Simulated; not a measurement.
# B4La2C4, r2SCAN: a self-consistent calculation at fixed positions

Program: an electronic-structure code (development build), plane waves with its own PAW datasets. The cell is a known structure type with other elements put in, then strained and with its atoms displaced. It was generated, and needn't be a real material.

## Input

Lengths are in Å, energies in eV and positions fractional. Keys for the starting density, mixing and convergence are left out.

```yaml
crystal:
  lattice:
    - [5.69102, -0.011116, -0.132311]
    - [-0.011116, 5.551979, 0.008569]
    - [-0.086302, 0.005589, 3.628988]
  atoms:
    - { symbol: B, position: [0.35605, 0.865897, 0.512027] }
    - { symbol: B, position: [0.13627, 0.364354, 0.50321] }
    - { symbol: B, position: [0.635203, 0.133396, 0.516438] }
    - { symbol: B, position: [0.862906, 0.642706, 0.501081] }
    - { symbol: La, position: [0.998951, 0.998328, 0.002164] }
    - { symbol: La, position: [0.50371, 0.494083, 0.994695] }
    - { symbol: C, position: [0.157224, 0.665675, 0.503955] }
    - { symbol: C, position: [0.339661, 0.164893, 0.483627] }
    - { symbol: C, position: [0.83968, 0.34163, 0.50523] }
    - { symbol: C, position: [0.654884, 0.841253, 0.493793] }
kpoints:
  mp_grid: { grid: [3, 3, 5], shift: [0.5, 0.0, 0.0] }
magnetization:
  spin_polarized: false
scf:
  occupations: { method: fermi_dirac, width: 0.0305 }
  lower_state_search: "off"
hamiltonian:
  pseudopotentials: { kind: paw }
  xc: r2scan
basis:
  ecutwfc: 500
```

## Result

- Free energy: -14166.1261 eV per cell, -1416.6126 eV per atom (its zero depends on the PAW datasets)
- Energy extrapolated to zero smearing: -14166.1226 eV per cell
- Valence electrons: 50
- k-points at the start of the run: 23
- Spin: not polarised

Electrons near each atom are the smooth valence density's integral over a sphere (radii in Å: B 1.15, La 1.40, C 1.06). The spheres may overlap, only waves up to 11 Å⁻¹ are summed, and the values aren't ionic charges.

| Atom | Electrons |
|---|---|
| B 1 | 3.45 |
| B 2 | 3.41 |
| B 3 | 3.46 |
| B 4 | 3.43 |
| La 5 | 8.35 |
| La 6 | 8.33 |
| C 7 | 4.15 |
| C 8 | 4.14 |
| C 9 | 4.10 |
| C 10 | 4.13 |

Long-wave Fourier components of the smooth valence density, as the integral over the cell of the density times exp(-iG·r), in electrons:

| h k l | d, Å | Re | Im |
|---|---|---|---|
| 1 0 0 | 5.686 | 0.04 | 0.15 |
| 0 1 0 | 5.552 | 0.14 | -0.12 |
| 1 -1 0 | 3.980 | 5.21 | -0.58 |
| 1 1 0 | 3.965 | 5.17 | 0.26 |
| 0 0 1 | 3.626 | -7.45 | 0.23 |
| 1 0 -1 | 3.125 | 0.16 | 0.26 |
| 0 1 1 | 3.040 | -0.13 | -0.50 |
| 0 1 -1 | 3.032 | 0.01 | 0.14 |
| 1 0 1 | 2.994 | -0.17 | 0.13 |
| 2 0 0 | 2.843 | 2.50 | -0.26 |
| 0 2 0 | 2.776 | 2.06 | 0.51 |
| 1 -1 -1 | 2.728 | 11.3 | 0.30 |
| 1 1 -1 | 2.718 | 11.1 | -0.37 |
| 1 1 1 | 2.636 | 10.3 | 0.46 |

This state isn't known to be the ground state.
